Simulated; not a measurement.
# S4Na2Co2, PBE +U: a self-consistent calculation at fixed positions

Program: an electronic-structure code (development build), plane waves with its own PAW datasets. The cell is a known structure type with other elements put in, at an estimated volume. It was generated, and needn't be a real material.

## Input

Lengths are in Å, energies in eV and positions fractional. Keys for the starting density, mixing and convergence are left out.

```yaml
crystal:
  lattice:
    - [0.0, 0.0, 5.340464]
    - [6.181093, 0.0, 0.0]
    - [3.090546, 5.355299, -2.670232]
  atoms:
    - { symbol: S, position: [0.865, 0.085, 0.23] }
    - { symbol: S, position: [0.635, 0.915, 0.77] }
    - { symbol: S, position: [0.135, 0.315, 0.77] }
    - { symbol: S, position: [0.365, 0.685, 0.23] }
    - { symbol: Na, position: [0.28, 0.72, 0.56] }
    - { symbol: Na, position: [0.72, 0.28, 0.44] }
    - { symbol: Co, position: [0.0, 0.0, 0.0] }
    - { symbol: Co, position: [0.5, 0.0, 0.0] }
kpoints:
  mp_grid: { grid: [4, 4, 4], shift: [0.0, 0.0, 0.0] }
magnetization:
  spin_polarized: false
scf:
  occupations: { method: methfessel_paxton, width: 0.1409 }
  lower_state_search: "off"
hamiltonian:
  pseudopotentials: { kind: paw }
  xc: pbe
  hubbard:
    projectors: all-electron-ortho-atomic
    sites: [{ species: Co, l: d, u_eff: 3.07 }]
basis:
  ecutwfc: 420
```

## Result

- Free energy: -16831.8339 eV per cell, -2103.9792 eV per atom (its zero depends on the PAW datasets)
- Energy extrapolated to zero smearing: -16831.8389 eV per cell
- Valence electrons: 76
- k-points at the start of the run: 18
- Spin: not polarised

Electrons near each atom are the smooth valence density's integral over a sphere (radii in Å: S 1.32, Na 1.40, Co 1.39). The spheres may overlap, only waves up to 11 Å⁻¹ are summed, and the values aren't ionic charges.

| Atom | Electrons |
|---|---|
| S 1 | 5.39 |
| S 2 | 5.39 |
| S 3 | 5.39 |
| S 4 | 5.39 |
| Na 5 | 8.49 |
| Na 6 | 8.49 |
| Co 7 | 17.10 |
| Co 8 | 17.07 |

Eigenvalues of the Hubbard occupation matrices (for one spin):

- Co 7 3d: 0.62 0.71 0.76 0.85 0.98
- Co 8 3d: 0.64 0.69 0.73 0.86 0.99

Long-wave Fourier components of the smooth valence density, as its integral over the cell times exp(-iG·r), in electrons:

| h k l | d, Å | Re | Im |
|---|---|---|---|
| 0 0 1 | 5.355 | 18.2 | 0.00 |
| 0 1 1 | 5.354 | 31.8 | 0.00 |
| 0 1 0 | 5.354 | 31.8 | 0.00 |
| 1 0 0 | 4.779 | -2.85 | 0.00 |
| 1 0 -1 | 4.779 | -2.85 | 0.00 |
| 1 -1 -1 | 4.041 | 14.7 | 0.00 |
| 1 1 0 | 4.041 | 14.7 | 0.00 |
| 1 1 1 | 3.226 | -12.7 | -11.1 |
| 1 1 -1 | 3.226 | -12.7 | 11.1 |
| 1 -1 0 | 3.226 | -12.7 | 11.1 |
| 1 -1 -2 | 3.226 | -12.7 | -11.1 |
| 0 1 2 | 3.091 | 30.5 | 0.00 |
| 0 1 -1 | 3.091 | 30.5 | 0.00 |
| 0 2 1 | 3.091 | 30.2 | 0.00 |

This state isn't known to be the ground state.
